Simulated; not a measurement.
# FeO3Ba, r2SCAN: a self-consistent calculation at fixed positions

Program: an electronic-structure code (development build), plane waves with its own PAW datasets. The cell is strained, with displaced atoms. It was generated, and needn't be a real material.

## Input

Lengths are in Å, energies in eV and positions fractional. Keys for the starting density, mixing and convergence are left out.

```yaml
crystal:
  lattice:
    - [4.078056, -0.019238, -0.001268]
    - [-0.019238, 4.076614, 0.014]
    - [-0.001268, 0.014, 4.058142]
  atoms:
    - { symbol: Fe, position: [0.47667, 0.553153, 0.46284] }
    - { symbol: O, position: [0.527361, 0.45488, 0.980922] }
    - { symbol: O, position: [0.963553, 0.456888, 0.508328] }
    - { symbol: O, position: [0.526274, 0.031765, 0.467284] }
    - { symbol: Ba, position: [0.024262, 0.009075, 0.023693] }
kpoints:
  mp_grid: { grid: [5, 5, 5], shift: [0.0, 0.5, 0.5] }
magnetization:
  spin_polarized: true
scf:
  occupations: { method: fermi_dirac, width: 0.0284 }
hamiltonian:
  pseudopotentials: { kind: paw }
  xc: r2scan
basis:
  ecutwfc: 500
```

## Result

- Free energy: -12157.9223 eV per cell, -2431.5845 eV per atom (its zero depends on the PAW datasets)
- Energy extrapolated to zero smearing: -12157.9206 eV per cell
- Valence electrons: 44
- k-points at the start of the run: 63
- Spin: collinear
- Total spin moment of the cell: about 4.0 μB

Electrons near each atom are the smooth valence density's integral over a sphere (radii in Å: Fe 1.40, O 0.95, Ba 1.40). The spheres may overlap, only waves up to 11 Å⁻¹ are summed, and the values aren't ionic charges. The spin moments are the program's own, from other spheres that don't overlap.

| Atom | Electrons | Spin moment, μB |
|---|---|---|
| Fe 1 | 15.56 | 3.38 |
| O 2 | 5.60 | 0.09 |
| O 3 | 5.59 | 0.07 |
| O 4 | 5.61 | 0.14 |
| Ba 5 | 7.41 | 0.00 |

Long-wave Fourier components of the smooth valence density, as its integral over the cell times exp(-iG·r), in electrons:

| h k l | d, Å | Re | Im |
|---|---|---|---|
| 1 0 0 | 4.078 | -12.5 | 0.25 |
| 0 1 0 | 4.076 | -11.6 | 0.02 |
| 0 0 1 | 4.058 | -12.2 | -3.92 |
| 1 -1 0 | 2.897 | 8.02 | 2.88 |
| 0 1 1 | 2.886 | 9.79 | -2.56 |
| 1 0 -1 | 2.877 | 9.65 | -2.50 |
| 1 0 1 | 2.876 | 8.77 | 2.75 |
| 1 1 0 | 2.869 | 10.1 | -2.76 |
| 0 1 -1 | 2.866 | 8.06 | -3.19 |
| 1 -1 -1 | 2.364 | 3.05 | -4.87 |
| 1 -1 1 | 2.352 | 5.30 | -7.44 |
| 1 1 1 | 2.348 | 2.73 | 0.76 |
| 1 1 -1 | 2.338 | 3.03 | 3.73 |
| 2 0 0 | 2.039 | 17.7 | 1.52 |

This state isn't known to be the ground state.
